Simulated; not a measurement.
# CdNGeBr2, a composed functional: a self-consistent calculation at fixed positions

Program: an electronic-structure code (development build), plane waves with its own PAW datasets. The cell is a crystal's, with a point defect. It was generated, and needn't be a real material.

## Input

Lengths are in Å, energies in eV and positions fractional. Keys for the starting density, mixing and convergence are left out.

```yaml
crystal:
  lattice:
    - [4.220775, 4.292882, -0.046506]
    - [4.36872, -4.440827, 0.027085]
    - [0.009381, 0.035548, -4.144257]
  atoms:
    - { symbol: Cd, position: [0.99516, 0.998803, 0.019195] }
    - { symbol: "N", position: [0.258209, 0.73432, 0.97649] }
    - { symbol: Ge, position: [0.745349, 0.255143, 0.998625] }
    - { symbol: Br, position: [0.245113, 0.226363, 0.488585] }
    - { symbol: Br, position: [0.771325, 0.769994, 0.533719] }
kpoints:
  mp_grid: { grid: [3, 3, 4], shift: [0.0, 0.0, 0.5] }
magnetization:
  spin_polarized: false
scf:
  occupations: { method: fermi_dirac }
  lower_state_search: "off"
hamiltonian:
  pseudopotentials: { kind: paw }
  xc: { exchange: rpw86, correlation: none }
basis:
  ecutwfc: 420
```

## Result

- Free energy: -18434.5405 eV per cell, -3686.9081 eV per atom (its zero depends on the PAW datasets)
- Energy extrapolated to zero smearing: -18434.3677 eV per cell
- Valence electrons: 53
- k-points at the start of the run: 18
- Spin: not polarised

Electrons near each atom are the smooth valence density's integral over a sphere (radii in Å: Cd 1.40, N 1.02, Ge 1.40, Br 1.40). The spheres may overlap, only waves up to 11 Å⁻¹ are summed, and the values aren't ionic charges.

| Atom | Electrons |
|---|---|
| Cd 1 | 18.89 |
| N 2 | 4.18 |
| Ge 3 | 12.56 |
| Br 4 | 5.91 |
| Br 5 | 5.92 |

Long-wave Fourier components of the smooth valence density, as its integral over the cell times exp(-iG·r), in electrons:

| h k l | d, Å | Re | Im |
|---|---|---|---|
| 0 1 0 | 6.229 | 18.5 | -7.58 |
| 1 0 0 | 6.019 | 18.0 | 8.13 |
| 1 -1 0 | 4.364 | 10.1 | -0.12 |
| 1 1 0 | 4.293 | 22.6 | 1.13 |
| 0 0 1 | 4.144 | 22.1 | -0.60 |
| 0 1 -1 | 3.464 | 14.3 | -4.79 |
| 1 0 1 | 3.438 | 12.9 | 5.54 |
| 0 1 1 | 3.436 | 11.3 | -8.32 |
| 1 0 -1 | 3.389 | 13.7 | 8.90 |
| 0 2 0 | 3.114 | -4.93 | -0.06 |
| 1 -1 1 | 3.031 | -4.96 | -1.12 |
| 2 0 0 | 3.010 | -4.86 | 1.28 |
| 1 1 1 | 2.989 | 31.4 | -1.00 |
| 1 -1 -1 | 2.980 | -4.75 | 2.42 |

This state isn't known to be the ground state.
